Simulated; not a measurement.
# Ba3MgNb2O9, r2SCAN: a self-consistent calculation at fixed positions

Program: an electronic-structure code (development build), plane waves with its own PAW datasets. The cell is strained, with displaced atoms. It was generated, and needn't be a real material.

## Input

Lengths are in Å, energies in eV and positions fractional. Keys for the starting density, mixing and convergence are left out.

```yaml
crystal:
  lattice:
    - [5.748623, 0.072989, 0.056898]
    - [-2.811102, 4.873477, 0.008381]
    - [0.069825, 0.05219, 6.888669]
  atoms:
    - { symbol: Ba, position: [0.31286, 0.638252, 0.635235] }
    - { symbol: Ba, position: [0.693158, 0.342093, 0.336682] }
    - { symbol: Ba, position: [0.018367, 0.974345, 0.99703] }
    - { symbol: Mg, position: [0.988566, 0.981577, 0.544852] }
    - { symbol: Nb, position: [0.340931, 0.702774, 0.168819] }
    - { symbol: Nb, position: [0.666213, 0.330288, 0.846885] }
    - { symbol: O, position: [0.492001, 0.976771, 0.007268] }
    - { symbol: O, position: [0.989195, 0.476629, 0.997217] }
    - { symbol: O, position: [0.463566, 0.482397, 0.979731] }
    - { symbol: O, position: [0.149866, 0.32608, 0.333142] }
    - { symbol: O, position: [0.628639, 0.858664, 0.357677] }
    - { symbol: O, position: [0.191061, 0.849923, 0.346018] }
    - { symbol: O, position: [0.337541, 0.21162, 0.686136] }
    - { symbol: O, position: [0.838737, 0.68751, 0.702735] }
    - { symbol: O, position: [0.865555, 0.207348, 0.629049] }
kpoints:
  mp_grid: { grid: [4, 4, 3], shift: [0.0, 0.0, 0.0] }
magnetization:
  spin_polarized: false
scf:
  occupations: { method: tetrahedron }
  lower_state_search: "off"
hamiltonian:
  pseudopotentials: { kind: paw }
  xc: r2scan
basis:
  ecutwfc: 500
```

## Result

- Free energy: -34083.4567 eV per cell, -2272.2304 eV per atom (its zero depends on the PAW datasets)
- Valence electrons: 120
- k-points at the start of the run: 26
- Spin: not polarised

Electrons near each atom are the smooth valence density's integral over a sphere (radii in Å: Ba 1.40, Mg 1.40, Nb 1.40, O 0.95). The spheres may overlap, only waves up to 11 Å⁻¹ are summed, and the values aren't ionic charges.

| Atom | Electrons |
|---|---|
| Ba 1 | 7.54 |
| Ba 2 | 7.46 |
| Ba 3 | 7.48 |
| Mg 4 | 10.38 |
| Nb 5 | 12.43 |
| Nb 6 | 11.88 |
| O 7 | 5.98 |
| O 8 | 5.80 |
| O 9 | 5.78 |
| O 10 | 5.69 |
| O 11 | 5.76 |
| O 12 | 5.80 |
| O 13 | 5.76 |
| O 14 | 5.83 |
| O 15 | 5.77 |

Long-wave Fourier components of the smooth valence density, as the integral over the cell of the density times exp(-iG·r), in electrons:

| h k l | d, Å | Re | Im |
|---|---|---|---|
| 0 0 1 | 6.887 | 0.86 | 2.63 |
| 1 0 0 | 5.015 | -0.13 | -2.61 |
| 0 1 0 | 4.908 | -1.13 | -0.12 |
| 1 -1 0 | 4.905 | -4.41 | 1.27 |
| 1 0 1 | 4.103 | -24.5 | 3.24 |
| 0 1 1 | 4.025 | 1.66 | -2.56 |
| 1 -1 1 | 4.013 | 3.41 | 4.19 |
| 1 0 -1 | 4.007 | -0.06 | -4.39 |
| 1 -1 -1 | 3.978 | -23.4 | -14.1 |
| 0 1 -1 | 3.970 | -23.4 | 2.93 |
| 0 0 2 | 3.443 | 2.73 | -0.36 |
| 1 1 0 | 2.875 | 14.9 | -2.30 |
| 2 -1 0 | 2.873 | 16.7 | -3.60 |
| 1 0 2 | 2.872 | -1.36 | -4.77 |

This state isn't known to be the ground state.
